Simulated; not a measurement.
# SiCl2, a composed functional: a self-consistent calculation at fixed positions

Program: an electronic-structure code (development build), plane waves with its own PAW datasets. The cell is a known structure type with other elements put in, then strained and with its atoms displaced. It was generated, and needn't be a real material.

## Input

Lengths are in Å, energies in eV and positions fractional. Keys for the starting density, mixing and convergence are left out.

```yaml
crystal:
  lattice:
    - [3.795535, 0.001689, 0.020996]
    - [-1.896305, 3.276726, -0.008479]
    - [0.032195, -2.181362, 5.994897]
  atoms:
    - { symbol: Si, position: [0.009406, 0.006512, 0.002733] }
    - { symbol: Cl, position: [0.246864, 0.466568, 0.741709] }
    - { symbol: Cl, position: [0.757084, 0.519512, 0.243979] }
kpoints:
  mp_grid: { grid: [6, 6, 3], shift: [0.0, 0.0, 0.0] }
magnetization:
  spin_polarized: false
scf:
  occupations: { method: tetrahedron }
  lower_state_search: "off"
hamiltonian:
  pseudopotentials: { kind: paw }
  xc: { exchange: r2scan, correlation: pbesol }
basis:
  ecutwfc: 500
```

## Result

- Free energy: -2815.5608 eV per cell, -938.5203 eV per atom (its zero depends on the PAW datasets)
- Valence electrons: 18
- k-points at the start of the run: 56
- Spin: not polarised

Electrons near each atom are the smooth valence density's integral over a sphere (radii in Å: Si 1.40, Cl 1.28). The spheres may overlap, only waves up to 11 Å⁻¹ are summed, and the values aren't ionic charges.

| Atom | Electrons |
|---|---|
| Si 1 | 2.67 |
| Cl 2 | 6.19 |
| Cl 3 | 6.21 |

Long-wave Fourier components of the smooth valence density, as its integral over the cell times exp(-iG·r), in electrons:

| h k l | d, Å | Re | Im |
|---|---|---|---|
| 0 0 1 | 5.996 | 2.57 | -0.01 |
| 1 0 0 | 3.238 | 1.36 | -0.06 |
| 1 -1 0 | 3.225 | 2.13 | -0.08 |
| 0 1 -1 | 3.224 | -0.13 | -0.02 |
| 1 -1 1 | 3.093 | -6.22 | 0.05 |
| 0 1 0 | 3.081 | -6.17 | -0.35 |
| 1 0 -1 | 3.076 | -6.23 | 0.37 |
| 0 0 2 | 2.998 | -5.99 | -0.66 |
| 1 0 1 | 2.666 | 6.44 | 0.14 |
| 0 1 -2 | 2.647 | 6.26 | -0.26 |
| 1 -1 -1 | 2.640 | 6.25 | -0.57 |
| 1 -1 2 | 2.436 | -0.24 | -0.04 |
| 0 1 1 | 2.424 | 1.15 | 0.05 |
| 1 0 -2 | 2.414 | 0.23 | 0.01 |

This state isn't known to be the ground state.
